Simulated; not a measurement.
# Cs2Te6Ge, PBE: a self-consistent calculation at fixed positions

Program: an electronic-structure code (development build), plane waves with its own PAW datasets. The cell is a known structure type with other elements put in, then strained and with its atoms displaced. It was generated, and needn't be a real material.

## Input

Lengths are in Å, energies in eV and positions fractional. Keys for the starting density, mixing and convergence are left out.

```yaml
crystal:
  lattice:
    - [7.097704, -0.085684, -0.038817]
    - [-3.623057, 6.255447, -0.015294]
    - [-0.031947, -0.03298, 5.786259]
  atoms:
    - { symbol: Cs, position: [0.364907, 0.681746, 0.682665] }
    - { symbol: Cs, position: [0.652151, 0.297273, 0.314321] }
    - { symbol: Te, position: [0.109422, 0.814867, 0.2251] }
    - { symbol: Te, position: [0.122861, 0.264719, 0.232625] }
    - { symbol: Te, position: [0.717798, 0.822957, 0.20359] }
    - { symbol: Te, position: [0.869434, 0.1428, 0.753941] }
    - { symbol: Te, position: [0.279543, 0.143935, 0.793496] }
    - { symbol: Te, position: [0.847545, 0.691367, 0.797306] }
    - { symbol: Ge, position: [0.98756, 0.005093, 0.993552] }
kpoints:
  mp_grid: { grid: [3, 3, 3], shift: [0.5, 0.5, 0.0] }
magnetization:
  spin_polarized: false
scf:
  occupations: { method: gaussian, width: 0.0171 }
  lower_state_search: "off"
hamiltonian:
  pseudopotentials: { kind: paw }
  xc: pbe
basis:
  ecutwfc: 420
```

## Result

- Free energy: -57501.8423 eV per cell, -6389.0936 eV per atom (its zero depends on the PAW datasets)
- Energy extrapolated to zero smearing: -57501.8417 eV per cell
- Valence electrons: 128
- k-points at the start of the run: 14
- Spin: not polarised

Electrons near each atom are the smooth valence density's integral over a sphere (radii in Å: Cs 1.40, Te 1.40, Ge 1.40). The spheres may overlap, only waves up to 11 Å⁻¹ are summed, and the values aren't ionic charges.

| Atom | Electrons |
|---|---|
| Cs 1 | 6.75 |
| Cs 2 | 6.75 |
| Te 3 | 14.30 |
| Te 4 | 14.51 |
| Te 5 | 14.59 |
| Te 6 | 14.54 |
| Te 7 | 14.48 |
| Te 8 | 14.37 |
| Ge 9 | 15.80 |

Long-wave Fourier components of the smooth valence density, as its integral over the cell times exp(-iG·r), in electrons:

| h k l | d, Å | Re | Im |
|---|---|---|---|
| 1 -1 0 | 6.226 | 36.2 | -0.04 |
| 0 1 0 | 6.211 | 30.4 | 1.76 |
| 1 0 0 | 6.098 | 36.8 | 4.32 |
| 0 0 1 | 5.786 | 22.7 | 0.21 |
| 0 1 -1 | 4.258 | 7.44 | 1.85 |
| 1 -1 -1 | 4.247 | 16.9 | -3.12 |
| 1 -1 1 | 4.230 | 23.7 | -2.43 |
| 1 0 -1 | 4.230 | 21.2 | 4.65 |
| 0 1 1 | 4.209 | 24.3 | 5.37 |
| 1 0 1 | 4.166 | 12.6 | -0.65 |
| 1 -2 0 | 3.614 | -0.68 | 3.57 |
| 2 -1 0 | 3.548 | 4.41 | 3.16 |
| 1 1 0 | 3.539 | -0.08 | -1.93 |
| 2 -2 0 | 3.113 | -15.3 | 5.48 |

This state isn't known to be the ground state.
